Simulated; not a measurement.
# Te2MnV2O10, revPBE: a self-consistent calculation at fixed positions

Program: an electronic-structure code (development build), plane waves with its own PAW datasets. The cell is a known structure type with other elements put in, at an estimated volume. It was generated, and needn't be a real material.

## Input

Lengths are in Å, energies in eV and positions fractional. Keys for the starting density, mixing and convergence are left out.

```yaml
crystal:
  lattice:
    - [4.82165269, 0.0, 0.0]
    - [1.97921913, 6.09538303, 0.0]
    - [2.31219404, -0.10397104, 6.18008239]
  atoms:
    - { symbol: Te, position: [0.28022, 0.9095, 0.22439] }
    - { symbol: Te, position: [0.71978, 0.0905, 0.77561] }
    - { symbol: Mn, position: [0.0, 0.5, 0.0] }
    - { symbol: V, position: [0.3566, 0.39027, 0.36931] }
    - { symbol: V, position: [0.6434, 0.60973, 0.63069] }
    - { symbol: O, position: [0.3976, 0.6785, 0.4266] }
    - { symbol: O, position: [0.6024, 0.3215, 0.5734] }
    - { symbol: O, position: [0.7021, 0.8269, 0.0383] }
    - { symbol: O, position: [0.2979, 0.1731, 0.9617] }
    - { symbol: O, position: [0.2849, 0.1152, 0.4111] }
    - { symbol: O, position: [0.7151, 0.8848, 0.5889] }
    - { symbol: O, position: [0.6536, 0.3494, 0.1404] }
    - { symbol: O, position: [0.3464, 0.6506, 0.8596] }
    - { symbol: O, position: [0.0397, 0.5282, 0.2934] }
    - { symbol: O, position: [0.9603, 0.4718, 0.7066] }
kpoints:
  mp_grid: { grid: [4, 3, 3], shift: [0.0, 0.5, 0.5] }
magnetization:
  spin_polarized: false
scf:
  occupations: { method: fermi_dirac }
  lower_state_search: "off"
hamiltonian:
  pseudopotentials: { kind: paw }
  xc: revpbe
basis:
  ecutwfc: 420
```

## Result

- Free energy: -29391.3675 eV per cell, -1959.4245 eV per atom (its zero depends on the PAW datasets)
- Energy extrapolated to zero smearing: -29391.2308 eV per cell
- Valence electrons: 133
- k-points at the start of the run: 19
- Spin: not polarised

Electrons near each atom are the smooth valence density's integral over a sphere (radii in Å: Te 1.40, Mn 1.40, V 1.40, O 0.95). The spheres may overlap, only waves up to 11 Å⁻¹ are summed, and the values aren't ionic charges.

| Atom | Electrons |
|---|---|
| Te 1 | 14.51 |
| Te 2 | 14.51 |
| Mn 3 | 14.55 |
| V 4 | 14.13 |
| V 5 | 14.13 |
| O 6 | 5.77 |
| O 7 | 5.77 |
| O 8 | 5.73 |
| O 9 | 5.73 |
| O 10 | 5.77 |
| O 11 | 5.77 |
| O 12 | 5.72 |
| O 13 | 5.72 |
| O 14 | 5.72 |
| O 15 | 5.72 |

Long-wave Fourier components of the smooth valence density, as its integral over the cell times exp(-iG·r), in electrons:

| h k l | d, Å | Re | Im |
|---|---|---|---|
| 0 0 1 | 6.180 | -2.24 | 0.00 |
| 0 1 0 | 6.095 | -16.9 | 0.00 |
| 0 1 -1 | 4.376 | 1.42 | 0.00 |
| 1 0 0 | 4.313 | -14.1 | 0.00 |
| 0 1 1 | 4.303 | 3.58 | 0.00 |
| 1 0 1 | 4.285 | -15.9 | 0.00 |
| 1 1 0 | 4.147 | -12.3 | 0.00 |
| 1 1 1 | 4.091 | -19.6 | 0.00 |
| 1 -1 1 | 3.116 | -34.8 | 0.00 |
| 1 -1 0 | 3.113 | -10.1 | 0.00 |
| 0 0 2 | 3.090 | -0.71 | 0.00 |
| 1 0 -1 | 3.080 | 46.1 | 0.00 |
| 1 0 2 | 3.050 | 32.0 | 0.00 |
| 0 2 0 | 3.047 | 17.4 | 0.00 |

This state isn't known to be the ground state.
